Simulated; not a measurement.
# As8Na24, a composed functional: a self-consistent calculation at fixed positions

Program: an electronic-structure code (development build), plane waves with its own PAW datasets. The cell is a slab in vacuum. It was generated, and needn't be a real material.

## Input

Lengths are in Å, energies in eV and positions fractional. Keys for the starting density, mixing and convergence are left out.

```yaml
crystal:
  lattice:
    - [4.82978, 0.0, 0.0]
    - [2.417275, 4.167566, 0.0]
    - [0.0, 0.0, 45.541809]
  atoms:
    - { symbol: As, position: [0.708038, 0.664532, 0.169899] }
    - { symbol: As, position: [0.745951, 0.678653, 0.350229] }
    - { symbol: As, position: [0.742522, 0.702698, 0.531949] }
    - { symbol: As, position: [0.756571, 0.695893, 0.716018] }
    - { symbol: As, position: [0.337597, 0.345576, 0.074918] }
    - { symbol: As, position: [0.394186, 0.33551, 0.259516] }
    - { symbol: As, position: [0.379145, 0.343988, 0.441557] }
    - { symbol: As, position: [0.408268, 0.384374, 0.625417] }
    - { symbol: Na, position: [0.031193, 0.987034, 0.167248] }
    - { symbol: Na, position: [0.067207, 0.007615, 0.350148] }
    - { symbol: Na, position: [0.065924, 0.051781, 0.533312] }
    - { symbol: Na, position: [0.104701, 0.039992, 0.715784] }
    - { symbol: Na, position: [0.020616, 0.993534, 0.074616] }
    - { symbol: Na, position: [0.001042, 0.056423, 0.255587] }
    - { symbol: Na, position: [0.044387, 0.052171, 0.444061] }
    - { symbol: Na, position: [0.074489, 0.02754, 0.62439] }
    - { symbol: Na, position: [0.673025, 0.655715, 0.045173] }
    - { symbol: Na, position: [0.677848, 0.677548, 0.227463] }
    - { symbol: Na, position: [0.696972, 0.710497, 0.409991] }
    - { symbol: Na, position: [0.742624, 0.69198, 0.592484] }
    - { symbol: Na, position: [0.381647, 0.334717, 0.137047] }
    - { symbol: Na, position: [0.390289, 0.349559, 0.31953] }
    - { symbol: Na, position: [0.393417, 0.355729, 0.501947] }
    - { symbol: Na, position: [0.419713, 0.396241, 0.68399] }
    - { symbol: Na, position: [0.660209, 0.657031, 0.107251] }
    - { symbol: Na, position: [0.70642, 0.681855, 0.288799] }
    - { symbol: Na, position: [0.706413, 0.696492, 0.47141] }
    - { symbol: Na, position: [0.739037, 0.702693, 0.652647] }
    - { symbol: Na, position: [0.320595, 0.333502, 0.016656] }
    - { symbol: Na, position: [0.348056, 0.329974, 0.198528] }
    - { symbol: Na, position: [0.345926, 0.39604, 0.381648] }
    - { symbol: Na, position: [0.401266, 0.350994, 0.56348] }
kpoints:
  mp_grid: { grid: [4, 4, 1], shift: [0.0, 0.5, 0.0] }
magnetization:
  spin_polarized: false
scf:
  occupations: { method: methfessel_paxton, width: 0.0568 }
  lower_state_search: "off"
hamiltonian:
  pseudopotentials: { kind: paw }
  xc: { exchange: r2scan, correlation: pbesol }
basis:
  ecutwfc: 500
```

## Result

- Free energy: -74746.6675 eV per cell, -2335.8334 eV per atom (its zero depends on the PAW datasets)
- Energy extrapolated to zero smearing: -74746.6662 eV per cell
- Valence electrons: 336
- k-points at the start of the run: 8
- Spin: not polarised

Electrons near each atom are the smooth valence density's integral over a sphere (radii in Å: As 1.40, Na 1.40). The spheres may overlap, only waves up to 11 Å⁻¹ are summed, and the values aren't ionic charges.

| Atom | Electrons |
|---|---|
| As 1 | 14.20 |
| As 2 | 14.20 |
| As 3 | 14.20 |
| As 4 | 13.94 |
| As 5 | 14.20 |
| As 6 | 14.21 |
| As 7 | 14.21 |
| As 8 | 14.20 |
| Na 9 | 8.42 |
| Na 10 | 8.41 |
| Na 11 | 8.42 |
| Na 12 | 8.35 |
| Na 13 | 8.41 |
| Na 14 | 8.45 |
| Na 15 | 8.43 |
| Na 16 | 8.42 |
| Na 17 | 8.30 |
| Na 18 | 8.41 |
| Na 19 | 8.36 |
| Na 20 | 8.36 |
| Na 21 | 8.34 |
| Na 22 | 8.36 |
| Na 23 | 8.37 |
| Na 24 | 8.36 |
| Na 25 | 8.33 |
| Na 26 | 8.35 |
| Na 27 | 8.37 |
| Na 28 | 8.36 |
| Na 29 | 8.28 |
| Na 30 | 8.37 |
| Na 31 | 8.37 |
| Na 32 | 8.35 |

Long-wave Fourier components of the smooth valence density, as the integral over the cell of the density times exp(-iG·r), in electrons:

| h k l | d, Å | Re | Im |
|---|---|---|---|
| 0 0 1 | 45.542 | -78.2 | -76.8 |
| 0 0 2 | 22.771 | -1.35 | -72.5 |
| 0 0 3 | 15.181 | 18.3 | -19.6 |
| 0 0 4 | 11.386 | -6.83 | 1.37 |
| 0 0 5 | 9.108 | -18.3 | -18.6 |
| 0 0 6 | 7.590 | -3.65 | -25.2 |
| 0 0 7 | 6.506 | -0.57 | -9.80 |
| 0 0 8 | 5.693 | -9.36 | 4.33 |
| 0 0 9 | 5.060 | -25.0 | 0.28 |
| 0 0 10 | 4.554 | -36.1 | -16.4 |
| 1 1 0 | 4.180 | -47.5 | 17.0 |
| 1 0 0 | 4.178 | -43.1 | 11.7 |
| 0 1 0 | 4.168 | -50.9 | 3.80 |
| 1 1 1 | 4.162 | 16.9 | 6.76 |

This state isn't known to be the ground state.
